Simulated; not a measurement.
# EuIrAl4B2, LDA: a self-consistent calculation at fixed positions

Program: an electronic-structure code (development build), plane waves with its own PAW datasets. The cell is a known structure type with other elements put in, then strained and with its atoms displaced. It was generated, and needn't be a real material.

## Input

Lengths are in Å, energies in eV and positions fractional. Keys for the starting density, mixing and convergence are left out.

```yaml
crystal:
  lattice:
    - [3.995415, 0.062636, -0.00242]
    - [0.062636, 3.975049, -0.00574]
    - [-0.004771, -0.011317, 8.004158]
  atoms:
    - { symbol: Eu, position: [0.999258, 0.997415, 0.497529] }
    - { symbol: Ir, position: [0.006766, 0.038523, 0.012936] }
    - { symbol: Al, position: [0.973701, 0.497666, 0.153511] }
    - { symbol: Al, position: [0.496018, 0.011968, 0.176124] }
    - { symbol: Al, position: [0.988387, 0.495195, 0.849374] }
    - { symbol: Al, position: [0.50995, 0.003518, 0.834029] }
    - { symbol: B, position: [0.50692, 0.484416, 0.360766] }
    - { symbol: B, position: [0.478134, 0.499527, 0.636725] }
kpoints:
  mp_grid: { grid: [5, 5, 3], shift: [0.0, 0.0, 0.5] }
magnetization:
  spin_polarized: false
scf:
  occupations: { method: gaussian, width: 0.1086 }
  lower_state_search: "off"
hamiltonian:
  pseudopotentials: { kind: paw }
  xc: lda
basis:
  ecutwfc: 420
```

## Result

- Free energy: -22574.5967 eV per cell, -2821.8246 eV per atom (its zero depends on the PAW datasets)
- Energy extrapolated to zero smearing: -22574.4521 eV per cell
- Valence electrons: 52
- k-points at the start of the run: 38
- Spin: not polarised

Electrons near each atom are the smooth valence density's integral over a sphere (radii in Å: Eu 1.40, Ir 1.40, Al 1.40, B 1.15). The spheres may overlap, only waves up to 11 Å⁻¹ are summed, and the values aren't ionic charges.

| Atom | Electrons |
|---|---|
| Eu 1 | 14.71 |
| Ir 2 | 16.86 |
| Al 3 | 2.92 |
| Al 4 | 2.58 |
| Al 5 | 2.64 |
| Al 6 | 2.40 |
| B 7 | 2.43 |
| B 8 | 2.39 |

Long-wave Fourier components of the smooth valence density, as its integral over the cell times exp(-iG·r), in electrons:

| h k l | d, Å | Re | Im |
|---|---|---|---|
| 0 0 1 | 8.004 | 1.83 | -1.66 |
| 0 0 2 | 4.002 | 21.7 | -1.59 |
| 1 0 0 | 3.994 | 20.6 | -0.34 |
| 0 1 0 | 3.974 | 20.1 | -3.25 |
| 1 0 -1 | 3.575 | 2.83 | 0.77 |
| 1 0 1 | 3.572 | 3.24 | -1.36 |
| 0 1 -1 | 3.563 | 2.69 | -1.87 |
| 0 1 1 | 3.555 | 1.88 | -4.08 |
| 1 1 0 | 2.862 | 19.1 | -2.34 |
| 1 0 -2 | 2.829 | 19.3 | 0.90 |
| 1 0 2 | 2.825 | 18.7 | -1.66 |
| 0 1 -2 | 2.824 | 18.5 | -0.89 |
| 0 1 2 | 2.816 | 18.0 | -3.22 |
| 1 -1 0 | 2.774 | 18.7 | 1.67 |

This state isn't known to be the ground state.
